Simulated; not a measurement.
# BrSr, r2SCAN: a self-consistent calculation at fixed positions

Program: an electronic-structure code (development build), plane waves with its own PAW datasets. The system is an isolated atom, molecule or cluster in a periodic box.

## Input

Lengths are in Å, energies in eV and positions fractional. Keys for the starting density, mixing and convergence are left out.

```yaml
crystal:
  lattice:
    - [11.967388, 0.0, 0.0]
    - [0.0, 9.963266, 0.0]
    - [0.0, 0.0, 12.044641]
  atoms:
    - { symbol: Br, position: [0.496388, 0.907762, 0.861349] }
    - { symbol: Sr, position: [0.464622, 0.770481, 0.050411] }
kpoints:
  mp_grid: { grid: [1, 1, 1], shift: [0.0, 0.0, 0.0] }
magnetization:
  spin_polarized: false
scf:
  occupations: { method: fermi_dirac }
  lower_state_search: "off"
hamiltonian:
  pseudopotentials: { kind: paw }
  xc: r2scan
basis:
  ecutwfc: 500
```

## Result

- Free energy: -6348.8470 eV per cell, -3174.4235 eV per atom (its zero depends on the PAW datasets)
- Energy extrapolated to zero smearing: -6348.7777 eV per cell
- Valence electrons: 17
- k-points at the start of the run: 1
- Spin: not polarised

Electrons near each atom are the smooth valence density's integral over a sphere (radii in Å: Br 1.40, Sr 1.40). The spheres may overlap, only waves up to 11 Å⁻¹ are summed, and the values aren't ionic charges.

| Atom | Electrons |
|---|---|
| Br 1 | 6.12 |
| Sr 2 | 7.97 |

Long-wave Fourier components of the smooth valence density, as its integral over the cell times exp(-iG·r), in electrons:

| h k l | d, Å | Re | Im |
|---|---|---|---|
| 0 0 1 | 12.045 | 13.0 | 2.53 |
| 1 0 0 | 11.967 | -15.7 | -2.14 |
| 0 1 0 | 9.963 | 6.80 | 12.4 |
| 1 0 1 | 8.489 | -12.5 | -4.32 |
| 1 0 -1 | 8.489 | -11.6 | 0.61 |
| 0 1 1 | 7.677 | 4.32 | 13.8 |
| 0 1 -1 | 7.677 | 4.63 | 6.16 |
| 1 1 0 | 7.657 | -4.51 | -11.8 |
| 1 -1 0 | 7.657 | -8.26 | 11.1 |
| 1 1 1 | 6.462 | -2.32 | -13.6 |
| 1 1 -1 | 6.462 | -2.79 | -5.48 |
| 1 -1 1 | 6.462 | -6.04 | 5.89 |
| 1 -1 -1 | 6.462 | -5.69 | 12.1 |
| 0 0 2 | 6.022 | 5.08 | 1.36 |

This state isn't known to be the ground state.
